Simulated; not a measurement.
# TeTmO4Bi2, r2SCAN: a self-consistent calculation at fixed positions

Program: an electronic-structure code (development build), plane waves with its own PAW datasets. The cell is a known structure type with other elements put in, then strained and with its atoms displaced. It was generated, and needn't be a real material.

## Input

Lengths are in Å, energies in eV and positions fractional. Keys for the starting density, mixing and convergence are left out.

```yaml
crystal:
  lattice:
    - [3.89675, 0.084481, -0.005026]
    - [0.084481, 3.820919, -0.09887]
    - [-0.012366, -0.243254, 9.380157]
  atoms:
    - { symbol: Te, position: [0.994992, 0.00114, 0.498944] }
    - { symbol: Tm, position: [0.001053, 0.994841, 0.999502] }
    - { symbol: O, position: [0.493257, 0.001393, 0.858168] }
    - { symbol: O, position: [0.98884, 0.520871, 0.857528] }
    - { symbol: O, position: [0.497665, 0.00421, 0.138354] }
    - { symbol: O, position: [0.999687, 0.50404, 0.133161] }
    - { symbol: Bi, position: [0.496527, 0.498504, 0.740635] }
    - { symbol: Bi, position: [0.496959, 0.494649, 0.25296] }
kpoints:
  mp_grid: { grid: [5, 5, 2], shift: [0.0, 0.0, 0.5] }
magnetization:
  spin_polarized: false
scf:
  occupations: { method: methfessel_paxton, width: 0.1158 }
  lower_state_search: standard
hamiltonian:
  pseudopotentials: { kind: paw }
  xc: r2scan
basis:
  ecutwfc: 500
```

## Result

- Free energy: -47016.3660 eV per cell, -5877.0457 eV per atom (its zero depends on the PAW datasets)
- Energy extrapolated to zero smearing: -47016.3640 eV per cell
- Valence electrons: 93
- k-points at the start of the run: 25
- Spin: not polarised

Electrons near each atom are the smooth valence density's integral over a sphere (radii in Å: Te 1.40, Tm 1.40, O 0.95, Bi 1.40). The spheres may overlap, only waves up to 11 Å⁻¹ are summed, and the values aren't ionic charges.

| Atom | Electrons |
|---|---|
| Te 1 | 14.03 |
| Tm 2 | 20.97 |
| O 3 | 5.74 |
| O 4 | 5.74 |
| O 5 | 5.76 |
| O 6 | 5.74 |
| Bi 7 | 12.77 |
| Bi 8 | 12.78 |

Long-wave Fourier components of the smooth valence density, as its integral over the cell times exp(-iG·r), in electrons:

| h k l | d, Å | Re | Im |
|---|---|---|---|
| 0 0 1 | 9.371 | 20.8 | 0.26 |
| 0 0 2 | 4.685 | 5.89 | -0.73 |
| 1 0 0 | 3.894 | 9.67 | -0.08 |
| 0 1 0 | 3.814 | 9.73 | 0.70 |
| 0 1 -1 | 3.598 | 7.84 | 1.12 |
| 1 0 -1 | 3.597 | 7.50 | -0.51 |
| 1 0 1 | 3.595 | 7.25 | -0.28 |
| 0 1 1 | 3.471 | 6.48 | 0.91 |
| 0 0 3 | 3.124 | -7.63 | -0.89 |
| 0 1 -2 | 3.036 | 41.4 | -0.30 |
| 1 0 -2 | 2.996 | 41.1 | -0.30 |
| 1 0 2 | 2.993 | 40.7 | 1.29 |
| 0 1 2 | 2.886 | 38.6 | 1.53 |
| 1 1 0 | 2.786 | 20.9 | 1.48 |

This state isn't known to be the ground state.
